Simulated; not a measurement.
# AsCSnH5, PBE: a self-consistent calculation at fixed positions

Program: an electronic-structure code (development build), plane waves with its own PAW datasets. The system is an isolated atom, molecule or cluster in a periodic box.

## Input

Lengths are in Å, energies in eV and positions fractional. Keys for the starting density, mixing and convergence are left out.

```yaml
crystal:
  lattice:
    - [14.766583, 0.0, 0.0]
    - [0.0, 14.063713, 0.0]
    - [0.0, 0.0, 12.852583]
  atoms:
    - { symbol: As, position: [0.604488489, 0.591719044, 0.436836467] }
    - { symbol: C, position: [0.482257159, 0.577795421, 0.501327548] }
    - { symbol: Sn, position: [0.445890748, 0.463283436, 0.551623261] }
    - { symbol: H, position: [0.608832594, 0.49431167, 0.394696775] }
    - { symbol: H, position: [0.656462626, 0.562362295, 0.538156585] }
    - { symbol: H, position: [0.44236707, 0.63929347, 0.511498385] }
    - { symbol: H, position: [0.343537374, 0.446629235, 0.605303225] }
    - { symbol: H, position: [0.514713823, 0.36070653, 0.542857429] }
kpoints:
  mp_grid: { grid: [1, 1, 1], shift: [0.0, 0.0, 0.0] }
magnetization:
  spin_polarized: false
scf:
  occupations: { method: fermi_dirac }
  lower_state_search: "off"
hamiltonian:
  pseudopotentials: { kind: paw }
  xc: pbe
basis:
  ecutwfc: 420
```

## Result

- Free energy: -11206.2897 eV per cell, -1400.7862 eV per atom (its zero depends on the PAW datasets)
- Energy extrapolated to zero smearing: -11206.2897 eV per cell
- Valence electrons: 38
- k-points at the start of the run: 1
- Spin: not polarised

Electrons near each atom are the smooth valence density's integral over a sphere (radii in Å: As 1.40, C 1.06, Sn 1.40, H 0.66). The spheres may overlap, only waves up to 11 Å⁻¹ are summed, and the values aren't ionic charges.

| Atom | Electrons |
|---|---|
| As 1 | 14.45 |
| C 2 | 4.20 |
| Sn 3 | 12.81 |
| H 4 | 0.74 |
| H 5 | 0.68 |
| H 6 | 0.90 |
| H 7 | 0.66 |
| H 8 | 0.62 |

Long-wave Fourier components of the smooth valence density, as its integral over the cell times exp(-iG·r), in electrons:

| h k l | d, Å | Re | Im |
|---|---|---|---|
| 1 0 0 | 14.767 | -32.1 | 4.42 |
| 0 1 0 | 14.064 | -33.0 | 6.81 |
| 0 0 1 | 12.853 | -34.5 | -0.80 |
| 1 1 0 | 10.184 | 22.1 | -8.30 |
| 1 -1 0 | 10.184 | 33.8 | 2.02 |
| 1 0 1 | 9.695 | 34.7 | -3.77 |
| 1 0 -1 | 9.695 | 23.8 | -4.05 |
| 0 1 1 | 9.488 | 34.2 | -6.08 |
| 0 1 -1 | 9.488 | 25.8 | -6.45 |
| 1 1 1 | 7.982 | -28.4 | 9.12 |
| 1 1 -1 | 7.982 | -12.2 | 5.94 |
| 1 -1 1 | 7.982 | -32.0 | -2.98 |
| 1 -1 -1 | 7.982 | -29.4 | -0.98 |
| 2 0 0 | 7.383 | 17.9 | -5.25 |

This state isn't known to be the ground state.
